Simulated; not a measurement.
# Si2Nd2Co2, r2SCAN: a self-consistent calculation at fixed positions

Program: an electronic-structure code (development build), plane waves with its own PAW datasets. The cell is a known structure type with other elements put in, at an estimated volume. It was generated, and needn't be a real material.

## Input

Lengths are in Å, energies in eV and positions fractional. Keys for the starting density, mixing and convergence are left out.

```yaml
crystal:
  lattice:
    - [4.075438, 0.0, 0.0]
    - [0.0, 4.075438, 0.0]
    - [0.0, 0.0, 6.679191]
  atoms:
    - { symbol: Si, position: [0.0, 0.5, 0.81] }
    - { symbol: Si, position: [0.5, 0.0, 0.19] }
    - { symbol: Nd, position: [0.0, 0.5, 0.31] }
    - { symbol: Nd, position: [0.5, 0.0, 0.69] }
    - { symbol: Co, position: [0.0, 0.0, 0.0] }
    - { symbol: Co, position: [0.5, 0.5, 0.0] }
kpoints:
  mp_grid: { grid: [5, 5, 3], shift: [0.5, 0.5, 0.5] }
magnetization:
  spin_polarized: false
scf:
  occupations: { method: fermi_dirac }
  lower_state_search: standard
hamiltonian:
  pseudopotentials: { kind: paw }
  xc: r2scan
basis:
  ecutwfc: 500
```

## Result

- Free energy: -26229.8039 eV per cell, -4371.6340 eV per atom (its zero depends on the PAW datasets)
- Energy extrapolated to zero smearing: -26229.4369 eV per cell
- Valence electrons: 70
- k-points at the start of the run: 38 (the crystal's symmetry wasn't imposed)
- Spin: not polarised

Electrons near each atom are the smooth valence density's integral over a sphere (radii in Å: Si 1.40, Nd 1.40, Co 1.39). The spheres may overlap, only waves up to 11 Å⁻¹ are summed, and the values aren't ionic charges.

| Atom | Electrons |
|---|---|
| Si 1 | 3.58 |
| Si 2 | 3.58 |
| Nd 3 | 11.59 |
| Nd 4 | 11.59 |
| Co 5 | 16.97 |
| Co 6 | 16.97 |

Long-wave Fourier components of the smooth valence density, as its integral over the cell times exp(-iG·r), in electrons:

| h k l | d, Å | Re | Im |
|---|---|---|---|
| 0 0 1 | 6.679 | 25.6 | 0.00 |
| 0 1 1 | 3.479 | 0.00 | 11.4 |
| 0 1 -1 | 3.479 | 0.00 | -11.4 |
| 1 0 1 | 3.479 | 0.00 | -11.4 |
| 1 0 -1 | 3.479 | 0.00 | 11.4 |
| 0 0 2 | 3.340 | 13.3 | 0.00 |
| 1 1 0 | 2.882 | 10.5 | 0.00 |
| 1 -1 0 | 2.882 | 10.5 | 0.00 |
| 1 1 1 | 2.646 | 27.1 | 0.00 |
| 1 1 -1 | 2.646 | 27.1 | 0.00 |
| 1 -1 1 | 2.646 | 27.1 | 0.00 |
| 1 -1 -1 | 2.646 | 27.1 | 0.00 |
| 0 1 2 | 2.583 | 0.00 | -7.95 |
| 0 1 -2 | 2.583 | 0.00 | 7.95 |

This state isn't known to be the ground state.
